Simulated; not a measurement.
# CeTl3, PBE: a self-consistent calculation at fixed positions

Program: an electronic-structure code (development build), plane waves with its own PAW datasets. The cell is a slab in vacuum. It was generated, and needn't be a real material.

## Input

Lengths are in Å, energies in eV and positions fractional. Keys for the starting density, mixing and convergence are left out.

```yaml
crystal:
  lattice:
    - [4.758269, 0.0, 0.0]
    - [0.056169, -4.808759, 0.0]
    - [0.0, 0.0, 16.303949]
  atoms:
    - { symbol: Ce, position: [0.025253, 0.988686, 0.091482] }
    - { symbol: Tl, position: [0.040139, 0.546984, 0.230293] }
    - { symbol: Tl, position: [0.505062, 0.569849, 0.044433] }
    - { symbol: Tl, position: [0.369756, 0.924882, 0.215788] }
kpoints:
  mp_grid: { grid: [4, 4, 1], shift: [0.0, 0.0, 0.0] }
magnetization:
  spin_polarized: false
scf:
  occupations: { method: fermi_dirac }
  lower_state_search: "off"
hamiltonian:
  pseudopotentials: { kind: paw }
  xc: pbe
basis:
  ecutwfc: 420
```

## Result

- Free energy: -40904.3036 eV per cell, -10226.0759 eV per atom (its zero depends on the PAW datasets)
- Energy extrapolated to zero smearing: -40904.1213 eV per cell
- Valence electrons: 51
- k-points at the start of the run: 10
- Spin: not polarised

Electrons near each atom are the smooth valence density's integral over a sphere (radii in Å: Ce 1.40, Tl 1.40). The spheres may overlap, only waves up to 11 Å⁻¹ are summed, and the values aren't ionic charges.

| Atom | Electrons |
|---|---|
| Ce 1 | 9.42 |
| Tl 2 | 11.44 |
| Tl 3 | 11.28 |
| Tl 4 | 11.57 |

Long-wave Fourier components of the smooth valence density, as the integral over the cell of the density times exp(-iG·r), in electrons:

| h k l | d, Å | Re | Im |
|---|---|---|---|
| 0 0 1 | 16.304 | 26.1 | -34.7 |
| 0 0 2 | 8.152 | -7.93 | -23.5 |
| 0 0 3 | 5.435 | -4.54 | 1.71 |
| 0 1 0 | 4.809 | -1.81 | 12.1 |
| 1 0 0 | 4.758 | 0.62 | -10.6 |
| 0 1 1 | 4.612 | 7.04 | 4.74 |
| 0 1 -1 | 4.612 | -9.93 | 6.75 |
| 1 0 1 | 4.567 | -13.2 | -6.84 |
| 1 0 -1 | 4.567 | 6.47 | 1.75 |
| 0 1 2 | 4.142 | 1.71 | -5.97 |
| 0 1 -2 | 4.142 | -8.15 | 0.46 |
| 1 0 2 | 4.109 | -12.2 | 6.98 |
| 1 0 -2 | 4.109 | -3.69 | 8.95 |
| 0 0 4 | 4.076 | 13.0 | -2.11 |

This state isn't known to be the ground state. Spin polarisation was switched off, and a magnetic state may lie much lower.
